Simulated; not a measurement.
# CdInO2, B3LYP: a self-consistent calculation at fixed positions

Program: an electronic-structure code (development build), plane waves with its own PAW datasets. The cell is a known structure type with other elements put in, at an estimated volume. It was generated, and needn't be a real material.

## Input

Lengths are in Å, energies in eV and positions fractional. Keys for the starting density, mixing and convergence are left out.

```yaml
crystal:
  lattice:
    - [2.944354, 1.713115, 0.0]
    - [2.944354, -1.713115, 0.0]
    - [0.128245, 0.0, -5.830724]
  atoms:
    - { symbol: Cd, position: [0.0, 0.0, 0.0] }
    - { symbol: In, position: [0.5, 0.5, 0.5] }
    - { symbol: O, position: [0.3343, 0.3343, 0.2067] }
    - { symbol: O, position: [0.6657, 0.6657, 0.7933] }
kpoints:
  mp_grid: { grid: [4, 4, 2], shift: [0, 0, 0] }
magnetization:
  spin_polarized: false
scf:
  occupations: { method: cold, width: 0.0157 }
hamiltonian:
  pseudopotentials: { kind: paw }
  xc: b3lyp
basis:
  ecutwfc: 420
```

## Result

The hybrid ran on the mesh above. Its free energy and density were then corrected to a 6×6×3 mesh, by adding the change that a BLYP run showed between the two meshes.

- Free energy: -15016.8792 eV per cell, -3754.2198 eV per atom (its zero depends on the PAW datasets)
- Valence electrons: 45
- k-points at the start of the run: 14
- Spin: not polarised

Electrons near each atom are the smooth valence density's integral over a sphere (radii in Å: Cd 1.40, In 1.40, O 0.95). The spheres may overlap, only waves up to 11 Å⁻¹ are summed, and the values aren't ionic charges.

| Atom | Electrons |
|---|---|
| Cd 1 | 18.74 |
| In 2 | 11.66 |
| O 3 | 5.69 |
| O 4 | 5.69 |

Long-wave Fourier components of the smooth valence density, as its integral over the cell times exp(-iG·r), in electrons:

| h k l | d, Å | Re | Im |
|---|---|---|---|
| 0 0 1 | 5.831 | 9.89 | 0.00 |
| 0 1 0 | 2.961 | 1.40 | 0.00 |
| 1 0 0 | 2.961 | 1.40 | 0.00 |
| 1 1 0 | 2.944 | 16.3 | 0.00 |
| 0 0 2 | 2.915 | 12.9 | 0.00 |
| 0 1 1 | 2.652 | 11.0 | 0.00 |
| 1 0 1 | 2.652 | 11.0 | 0.00 |
| 1 1 1 | 2.651 | 11.6 | 0.00 |
| 0 1 -1 | 2.629 | 24.7 | 0.00 |
| 1 0 -1 | 2.629 | 24.7 | 0.00 |
| 1 1 -1 | 2.605 | -2.38 | 0.00 |
| 1 1 2 | 2.095 | 20.6 | 0.00 |
| 0 1 2 | 2.089 | 4.70 | 0.00 |
| 1 0 2 | 2.089 | 4.70 | 0.00 |

This state isn't known to be the ground state.
